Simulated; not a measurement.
# Si8La, r2SCAN: a self-consistent calculation at fixed positions

Program: an electronic-structure code (development build), plane waves with its own PAW datasets. The system is an isolated atom, molecule or cluster in a periodic box.

## Input

Lengths are in Å, energies in eV and positions fractional. Keys for the starting density, mixing and convergence are left out.

```yaml
crystal:
  lattice:
    - [12.046582, 0.0, 0.0]
    - [0.0, 12.046582, 0.0]
    - [0.0, 0.0, 12.046582]
  atoms:
    - { symbol: Si, position: [0.328539415, 0.332208329, 0.600488296] }
    - { symbol: Si, position: [0.328539415, 0.332208329, 0.413137236] }
    - { symbol: Si, position: [0.671460585, 0.332208329, 0.600488296] }
    - { symbol: La, position: [0.5, 0.5, 0.5] }
    - { symbol: Si, position: [0.671460585, 0.332208329, 0.413137236] }
    - { symbol: Si, position: [0.328539415, 0.667791671, 0.600488296] }
    - { symbol: Si, position: [0.328539415, 0.667791671, 0.413137236] }
    - { symbol: Si, position: [0.671460585, 0.667791671, 0.600488296] }
    - { symbol: Si, position: [0.671460585, 0.667791671, 0.413137236] }
kpoints:
  mp_grid: { grid: [1, 1, 1], shift: [0.0, 0.0, 0.0] }
magnetization:
  spin_polarized: true
scf:
  occupations: { method: fermi_dirac, width: 0.0616 }
hamiltonian:
  pseudopotentials: { kind: paw }
  xc: r2scan
basis:
  ecutwfc: 500
```

## Result

- Free energy: -11358.9441 eV per cell, -1262.1049 eV per atom (its zero depends on the PAW datasets)
- Energy extrapolated to zero smearing: -11358.9265 eV per cell
- Valence electrons: 43
- k-points at the start of the run: 1
- Spin: collinear
- Total spin moment of the cell: about 3.0 μB

Electrons near each atom are the smooth valence density's integral over a sphere (radii in Å: Si 1.40, La 1.40). The spheres may overlap, only waves up to 11 Å⁻¹ are summed, and the values aren't ionic charges. The spin moments are the program's own, from other spheres that don't overlap.

| Atom | Electrons | Spin moment, μB |
|---|---|---|
| Si 1 | 2.94 | 0.02 |
| Si 2 | 2.97 | 0.23 |
| Si 3 | 2.94 | 0.02 |
| La 4 | 8.19 | 0.02 |
| Si 5 | 2.97 | 0.23 |
| Si 6 | 2.94 | 0.02 |
| Si 7 | 2.97 | 0.23 |
| Si 8 | 2.94 | 0.02 |
| Si 9 | 2.97 | 0.23 |

Long-wave Fourier components of the smooth valence density, as its integral over the cell times exp(-iG·r), in electrons:

| h k l | d, Å | Re | Im |
|---|---|---|---|
| 0 0 1 | 12.047 | -34.6 | 1.05 |
| 0 1 0 | 12.047 | -24.6 | 0.00 |
| 1 0 0 | 12.047 | -24.0 | 0.00 |
| 0 1 1 | 8.518 | 20.5 | -0.47 |
| 0 1 -1 | 8.518 | 20.5 | 0.47 |
| 1 0 1 | 8.518 | 20.0 | -0.45 |
| 1 0 -1 | 8.518 | 20.0 | 0.45 |
| 1 1 0 | 8.518 | 15.7 | 0.00 |
| 1 -1 0 | 8.518 | 15.7 | 0.00 |
| 1 1 1 | 6.955 | -13.6 | 0.20 |
| 1 1 -1 | 6.955 | -13.6 | -0.20 |
| 1 -1 1 | 6.955 | -13.6 | 0.20 |
| 1 -1 -1 | 6.955 | -13.6 | -0.20 |
| 0 0 2 | 6.023 | 17.1 | -0.72 |

This state isn't known to be the ground state.
